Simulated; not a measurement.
# Ba2O6YSb, a composed functional: a self-consistent calculation at fixed positions

Program: an electronic-structure code (development build), plane waves with its own PAW datasets. The cell is a known structure type with other elements put in, at an estimated volume. It was generated, and needn't be a real material.

## Input

Lengths are in Å, energies in eV and positions fractional. Keys for the starting density, mixing and convergence are left out.

```yaml
crystal:
  lattice:
    - [0.0, 4.224666, 4.224666]
    - [4.224666, 0.0, 4.224666]
    - [4.224666, 4.224666, 0.0]
  atoms:
    - { symbol: Ba, position: [0.25, 0.25, 0.25] }
    - { symbol: Ba, position: [0.75, 0.75, 0.75] }
    - { symbol: O, position: [0.765, 0.235, 0.235] }
    - { symbol: O, position: [0.235, 0.765, 0.235] }
    - { symbol: O, position: [0.235, 0.765, 0.765] }
    - { symbol: O, position: [0.765, 0.235, 0.765] }
    - { symbol: O, position: [0.235, 0.235, 0.765] }
    - { symbol: O, position: [0.765, 0.765, 0.235] }
    - { symbol: "Y", position: [0.5, 0.5, 0.5] }
    - { symbol: Sb, position: [0.0, 0.0, 0.0] }
kpoints:
  mp_grid: { grid: [2, 2, 2], shift: [0, 0, 0] }
magnetization:
  spin_polarized: false
scf:
  occupations: { method: fermi_dirac }
hamiltonian:
  pseudopotentials: { kind: paw }
  xc: { preset: r2scan0, exx: 0.241 }
basis:
  ecutwfc: 500
```

## Result

The hybrid ran on the mesh above. Its free energy and density were then corrected to a 4×4×4 mesh, by adding the change that an r2SCAN run showed between the two meshes.

- Free energy: -25710.7732 eV per cell, -2571.0773 eV per atom (its zero depends on the PAW datasets)
- Valence electrons: 82
- k-points at the start of the run: 3
- Spin: not polarised

Electrons near each atom are the smooth valence density's integral over a sphere (radii in Å: Ba 1.40, O 0.95, Y 1.40, Sb 1.40). The spheres may overlap, only waves up to 11 Å⁻¹ are summed, and the values aren't ionic charges.

| Atom | Electrons |
|---|---|
| Ba 1 | 7.33 |
| Ba 2 | 7.33 |
| O 3 | 5.78 |
| O 4 | 5.78 |
| O 5 | 5.78 |
| O 6 | 5.78 |
| O 7 | 5.78 |
| O 8 | 5.78 |
| Y 9 | 9.06 |
| Sb 10 | 13.94 |

Long-wave Fourier components of the smooth valence density, as its integral over the cell times exp(-iG·r), in electrons:

| h k l | d, Å | Re | Im |
|---|---|---|---|
| 0 0 1 | 4.878 | 6.90 | 0.00 |
| 0 1 0 | 4.878 | 6.90 | 0.00 |
| 1 0 0 | 4.878 | 6.90 | 0.00 |
| 1 1 1 | 4.878 | 6.90 | 0.00 |
| 0 1 1 | 4.225 | 17.8 | 0.00 |
| 1 0 1 | 4.225 | 17.8 | 0.00 |
| 1 1 0 | 4.225 | 17.8 | 0.00 |
| 0 1 -1 | 2.987 | 11.8 | 0.00 |
| 1 0 -1 | 2.987 | 11.8 | 0.00 |
| 1 1 2 | 2.987 | 11.8 | 0.00 |
| 1 -1 0 | 2.987 | 11.8 | 0.00 |
| 1 2 1 | 2.987 | 11.8 | 0.00 |
| 2 1 1 | 2.987 | 11.8 | 0.00 |
| 0 1 2 | 2.548 | 2.56 | 0.00 |

This state isn't known to be the ground state.
